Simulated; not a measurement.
# S8Ho4Cu2K2, PBE: a self-consistent calculation at fixed positions

Program: an electronic-structure code (development build), plane waves with its own PAW datasets. The cell is a known structure type with other elements put in, then strained and with its atoms displaced. It was generated, and needn't be a real material.

## Input

Lengths are in Å, energies in eV and positions fractional. Keys for the starting density, mixing and convergence are left out.

```yaml
crystal:
  lattice:
    - [4.049634, -0.033098, -0.019233]
    - [2.080772, -6.693961, -0.079048]
    - [0.066933, -0.142931, -13.954464]
  atoms:
    - { symbol: S, position: [0.544723, 0.128963, 0.767456] }
    - { symbol: S, position: [0.565193, 0.905896, 0.253933] }
    - { symbol: S, position: [0.013183, 0.976568, 0.995978] }
    - { symbol: S, position: [0.029321, 0.994836, 0.519138] }
    - { symbol: S, position: [0.735169, 0.525455, 0.880256] }
    - { symbol: S, position: [0.207879, 0.497322, 0.38035] }
    - { symbol: S, position: [0.224362, 0.485999, 0.109861] }
    - { symbol: S, position: [0.716954, 0.532887, 0.614041] }
    - { symbol: Ho, position: [0.614403, 0.728262, 0.055499] }
    - { symbol: Ho, position: [0.259697, 0.28676, 0.551585] }
    - { symbol: Ho, position: [0.392049, 0.283408, 0.956696] }
    - { symbol: Ho, position: [0.57662, 0.747252, 0.447363] }
    - { symbol: Cu, position: [0.823262, 0.282184, 0.73626] }
    - { symbol: Cu, position: [0.190563, 0.682663, 0.258482] }
    - { symbol: K, position: [0.984925, 0.79982, 0.755506] }
    - { symbol: K, position: [0.840215, 0.265028, 0.259558] }
kpoints:
  mp_grid: { grid: [5, 3, 2], shift: [0.0, 0.0, 0.0] }
magnetization:
  spin_polarized: false
scf:
  occupations: { method: fermi_dirac }
  lower_state_search: "off"
hamiltonian:
  pseudopotentials: { kind: paw }
  xc: pbe
basis:
  ecutwfc: 420
```

## Result

- Free energy: -68830.8316 eV per cell, -4301.9270 eV per atom (its zero depends on the PAW datasets)
- Energy extrapolated to zero smearing: -68829.4283 eV per cell
- Valence electrons: 188
- k-points at the start of the run: 16
- Spin: not polarised

Electrons near each atom are the smooth valence density's integral over a sphere (radii in Å: S 1.32, Ho 1.40, Cu 1.40, K 1.40). The spheres may overlap, only waves up to 11 Å⁻¹ are summed, and the values aren't ionic charges.

| Atom | Electrons |
|---|---|
| S 1 | 5.92 |
| S 2 | 5.27 |
| S 3 | 5.33 |
| S 4 | 5.40 |
| S 5 | 5.33 |
| S 6 | 5.54 |
| S 7 | 5.46 |
| S 8 | 5.44 |
| Ho 9 | 18.92 |
| Ho 10 | 18.97 |
| Ho 11 | 18.91 |
| Ho 12 | 18.92 |
| Cu 13 | 19.09 |
| Cu 14 | 18.64 |
| K 15 | 7.98 |
| K 16 | 7.87 |

Long-wave Fourier components of the smooth valence density, as the integral over the cell of the density times exp(-iG·r), in electrons:

| h k l | d, Å | Re | Im |
|---|---|---|---|
| 0 0 1 | 13.952 | -2.00 | -0.71 |
| 0 0 2 | 6.976 | 12.0 | -1.28 |
| 0 1 0 | 6.676 | -22.6 | 0.66 |
| 0 1 1 | 6.071 | 45.2 | 5.64 |
| 0 1 -1 | 5.974 | -46.7 | -4.91 |
| 0 1 2 | 4.873 | -4.19 | 3.30 |
| 0 1 -2 | 4.774 | 5.20 | 0.15 |
| 0 0 3 | 4.651 | 8.22 | -0.23 |
| 1 1 0 | 3.893 | -7.82 | -2.71 |
| 1 0 0 | 3.857 | -15.5 | -1.17 |
| 0 1 3 | 3.853 | 22.4 | -11.0 |
| 0 1 -3 | 3.780 | -30.0 | 2.22 |
| 1 1 1 | 3.764 | 6.87 | 12.2 |
| 1 1 -1 | 3.735 | 0.73 | 12.1 |

This state isn't known to be the ground state. Spin polarisation was switched off, and a magnetic state may lie much lower.
